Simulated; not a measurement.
# O8H8Na7Sr, PBE: a self-consistent calculation at fixed positions

Program: an electronic-structure code (development build), plane waves with its own PAW datasets. The cell is a crystal's, with a point defect. It was generated, and needn't be a real material.

## Input

Lengths are in Å, energies in eV and positions fractional. Keys for the starting density, mixing and convergence are left out.

```yaml
crystal:
  lattice:
    - [2.081248, -0.006425, -5.731542]
    - [-0.149265, 6.978677, -0.04629]
    - [6.822198, -0.144932, 0.034119]
  atoms:
    - { symbol: O, position: [0.77423, 0.136496, 0.688379] }
    - { symbol: O, position: [0.759337, 0.613997, 0.707085] }
    - { symbol: O, position: [0.763291, 0.135986, 0.20428] }
    - { symbol: O, position: [0.765474, 0.626543, 0.202199] }
    - { symbol: O, position: [0.24255, 0.370361, 0.802781] }
    - { symbol: O, position: [0.230107, 0.869812, 0.801378] }
    - { symbol: O, position: [0.234427, 0.371079, 0.301193] }
    - { symbol: O, position: [0.252455, 0.873627, 0.282974] }
    - { symbol: H, position: [0.601875, 0.130766, 0.729969] }
    - { symbol: H, position: [0.617856, 0.619002, 0.740542] }
    - { symbol: H, position: [0.610212, 0.116381, 0.236853] }
    - { symbol: H, position: [0.626994, 0.627092, 0.22299] }
    - { symbol: H, position: [0.390241, 0.36923, 0.773917] }
    - { symbol: H, position: [0.360414, 0.864411, 0.780023] }
    - { symbol: H, position: [0.403632, 0.372598, 0.266885] }
    - { symbol: H, position: [0.388002, 0.86804, 0.277221] }
    - { symbol: Na, position: [0.17309, 0.144362, 0.078108] }
    - { symbol: Na, position: [0.173649, 0.623352, 0.058123] }
    - { symbol: Sr, position: [0.183713, 0.12866, 0.56285] }
    - { symbol: Na, position: [0.17878, 0.620637, 0.570551] }
    - { symbol: Na, position: [0.810652, 0.37735, 0.441201] }
    - { symbol: Na, position: [0.833639, 0.879812, 0.429451] }
    - { symbol: Na, position: [0.82591, 0.367621, 0.931831] }
    - { symbol: Na, position: [0.82278, 0.872681, 0.935391] }
kpoints:
  mp_grid: { grid: [3, 3, 3], shift: [0.5, 0.5, 0.0] }
magnetization:
  spin_polarized: false
scf:
  occupations: { method: fermi_dirac }
  lower_state_search: "off"
hamiltonian:
  pseudopotentials: { kind: paw }
  xc: pbe
basis:
  ecutwfc: 420
```

## Result

- Free energy: -18622.2195 eV per cell, -775.9258 eV per atom (its zero depends on the PAW datasets)
- Energy extrapolated to zero smearing: -18622.1911 eV per cell
- Valence electrons: 129
- k-points at the start of the run: 14
- Spin: not polarised

Electrons near each atom are the smooth valence density's integral over a sphere (radii in Å: O 0.95, H 0.66, Na 1.40, Sr 1.40). The spheres may overlap, only waves up to 11 Å⁻¹ are summed, and the values aren't ionic charges.

| Atom | Electrons |
|---|---|
| O 1 | 5.81 |
| O 2 | 5.97 |
| O 3 | 5.88 |
| O 4 | 5.98 |
| O 5 | 5.96 |
| O 6 | 6.05 |
| O 7 | 5.83 |
| O 8 | 5.99 |
| H 9 | 1.00 |
| H 10 | 1.57 |
| H 11 | 1.28 |
| H 12 | 1.60 |
| H 13 | 1.42 |
| H 14 | 1.81 |
| H 15 | 1.04 |
| H 16 | 1.57 |
| Na 17 | 8.41 |
| Na 18 | 8.37 |
| Sr 19 | 8.19 |
| Na 20 | 8.35 |
| Na 21 | 8.42 |
| Na 22 | 8.36 |
| Na 23 | 8.39 |
| Na 24 | 8.35 |

Long-wave Fourier components of the smooth valence density, as its integral over the cell times exp(-iG·r), in electrons:

| h k l | d, Å | Re | Im |
|---|---|---|---|
| 0 1 0 | 6.973 | -1.68 | -2.08 |
| 0 0 1 | 6.419 | 0.44 | -0.39 |
| 1 0 0 | 5.742 | 27.3 | 0.33 |
| 1 0 1 | 5.247 | 0.93 | -0.85 |
| 0 1 -1 | 4.831 | 0.42 | 2.79 |
| 0 1 1 | 4.622 | -0.61 | -1.29 |
| 1 1 0 | 4.461 | 0.91 | 0.35 |
| 1 -1 0 | 4.404 | -0.96 | 0.09 |
| 1 -1 1 | 4.243 | 1.11 | -0.66 |
| 1 1 1 | 4.144 | -2.36 | 0.96 |
| 1 0 -1 | 3.704 | 1.68 | -2.12 |
| 0 2 0 | 3.487 | -3.54 | 1.84 |
| 1 1 -1 | 3.319 | -0.88 | -2.82 |
| 1 0 2 | 3.318 | 3.93 | 1.78 |

This state isn't known to be the ground state.
